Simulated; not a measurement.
# Ho3FGe, PBE: a self-consistent calculation at fixed positions

Program: an electronic-structure code (development build), plane waves with its own PAW datasets. The cell is a known structure type with other elements put in, then strained and with its atoms displaced. It was generated, and needn't be a real material.

## Input

Lengths are in Å, energies in eV and positions fractional. Keys for the starting density, mixing and convergence are left out.

```yaml
crystal:
  lattice:
    - [4.657784, -0.062195, 0.155816]
    - [-0.062195, 4.77577, -0.055176]
    - [0.155816, -0.055176, 4.860954]
  atoms:
    - { symbol: Ho, position: [0.468323, 0.511008, 0.994669] }
    - { symbol: Ho, position: [0.008411, 0.49421, 0.483566] }
    - { symbol: Ho, position: [0.508365, 0.976196, 0.487069] }
    - { symbol: F, position: [0.516948, 0.540061, 0.487236] }
    - { symbol: Ge, position: [0.012035, 0.983395, 0.024953] }
kpoints:
  mp_grid: { grid: [4, 4, 4], shift: [0.5, 0.0, 0.5] }
magnetization:
  spin_polarized: false
scf:
  occupations: { method: fermi_dirac }
  lower_state_search: "off"
hamiltonian:
  pseudopotentials: { kind: paw }
  xc: pbe
basis:
  ecutwfc: 420
```

## Result

- Free energy: -39057.4249 eV per cell, -7811.4850 eV per atom (its zero depends on the PAW datasets)
- Energy extrapolated to zero smearing: -39056.5014 eV per cell
- Valence electrons: 84
- k-points at the start of the run: 32
- Spin: not polarised

Electrons near each atom are the smooth valence density's integral over a sphere (radii in Å: Ho 1.40, F 0.96, Ge 1.40). The spheres may overlap, only waves up to 11 Å⁻¹ are summed, and the values aren't ionic charges.

| Atom | Electrons |
|---|---|
| Ho 1 | 19.09 |
| Ho 2 | 19.13 |
| Ho 3 | 19.18 |
| F 4 | 6.80 |
| Ge 5 | 12.80 |

Long-wave Fourier components of the smooth valence density, as its integral over the cell times exp(-iG·r), in electrons:

| h k l | d, Å | Re | Im |
|---|---|---|---|
| 0 0 1 | 4.852 | -11.4 | -5.01 |
| 0 1 0 | 4.774 | -11.4 | 5.97 |
| 1 0 0 | 4.649 | -11.0 | -3.64 |
| 1 0 1 | 3.472 | 1.35 | -6.31 |
| 0 1 -1 | 3.440 | 0.66 | 0.31 |
| 1 -1 0 | 3.373 | 0.83 | 7.15 |
| 0 1 1 | 3.367 | 1.45 | -2.32 |
| 1 1 0 | 3.289 | 0.88 | -0.98 |
| 1 0 -1 | 3.253 | 1.44 | -2.25 |
| 1 -1 1 | 2.855 | 42.6 | -1.78 |
| 1 1 1 | 2.763 | 42.3 | 5.74 |
| 1 -1 -1 | 2.692 | 40.6 | -3.56 |
| 1 1 -1 | 2.684 | 41.8 | 3.73 |
| 0 0 2 | 2.426 | 46.9 | 3.19 |

This state isn't known to be the ground state.
